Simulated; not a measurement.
# Rb2Cd2Br6, r2SCAN: a self-consistent calculation at fixed positions

Program: an electronic-structure code (development build), plane waves with its own PAW datasets. The cell is a known structure type with other elements put in, at an estimated volume. It was generated, and needn't be a real material.

## Input

Lengths are in Å, energies in eV and positions fractional. Keys for the starting density, mixing and convergence are left out.

```yaml
crystal:
  lattice:
    - [3.794868, 6.572903, 0.0]
    - [-3.794868, 6.572903, 0.0]
    - [0.0, 0.0, 6.621291]
  atoms:
    - { symbol: Rb, position: [0.3333, 0.3334, 0.6336] }
    - { symbol: Rb, position: [0.6666, 0.6667, 0.1336] }
    - { symbol: Cd, position: [0.0, 0.0, 0.3784] }
    - { symbol: Cd, position: [0.0, 0.0, 0.8784] }
    - { symbol: Br, position: [0.33195, 0.83402, 0.6321] }
    - { symbol: Br, position: [0.16598, 0.16597, 0.1321] }
    - { symbol: Br, position: [0.83403, 0.33195, 0.6321] }
    - { symbol: Br, position: [0.66805, 0.16598, 0.1321] }
    - { symbol: Br, position: [0.83402, 0.83403, 0.6321] }
    - { symbol: Br, position: [0.16597, 0.66805, 0.1321] }
kpoints:
  mp_grid: { grid: [3, 3, 3], shift: [0.0, 0.0, 0.0] }
magnetization:
  spin_polarized: false
scf:
  occupations: { method: fermi_dirac }
  lower_state_search: "off"
hamiltonian:
  pseudopotentials: { kind: paw }
  xc: r2scan
basis:
  ecutwfc: 500
```

## Result

- Free energy: -39863.8697 eV per cell, -3986.3870 eV per atom (its zero depends on the PAW datasets)
- Energy extrapolated to zero smearing: -39863.8697 eV per cell
- Valence electrons: 100
- k-points at the start of the run: 10
- Spin: not polarised

Electrons near each atom are the smooth valence density's integral over a sphere (radii in Å: Rb 1.40, Cd 1.40, Br 1.40). The spheres may overlap, only waves up to 11 Å⁻¹ are summed, and the values aren't ionic charges.

| Atom | Electrons |
|---|---|
| Rb 1 | 7.43 |
| Rb 2 | 7.43 |
| Cd 3 | 18.63 |
| Cd 4 | 18.63 |
| Br 5 | 6.13 |
| Br 6 | 6.13 |
| Br 7 | 6.13 |
| Br 8 | 6.13 |
| Br 9 | 6.13 |
| Br 10 | 6.13 |

Long-wave Fourier components of the smooth valence density, as the integral over the cell of the density times exp(-iG·r), in electrons:

| h k l | d, Å | Re | Im |
|---|---|---|---|
| 0 1 0 | 6.573 | 34.9 | 0.00 |
| 1 0 0 | 6.573 | 34.9 | 0.00 |
| 1 1 0 | 6.573 | 34.9 | 0.00 |
| 0 1 1 | 4.665 | 1.71 | 1.42 |
| 0 1 -1 | 4.665 | -1.70 | 1.43 |
| 1 0 1 | 4.665 | 1.70 | 1.43 |
| 1 0 -1 | 4.665 | -1.71 | 1.42 |
| 1 1 1 | 4.665 | -1.71 | -1.43 |
| 1 1 -1 | 4.665 | 1.71 | -1.43 |
| 1 -1 0 | 3.795 | 32.9 | 0.01 |
| 1 2 0 | 3.795 | 32.9 | 0.00 |
| 2 1 0 | 3.795 | 32.9 | 0.00 |
| 0 0 2 | 3.311 | -1.64 | -1.37 |
| 0 2 0 | 3.287 | 13.7 | 0.00 |

This state isn't known to be the ground state.
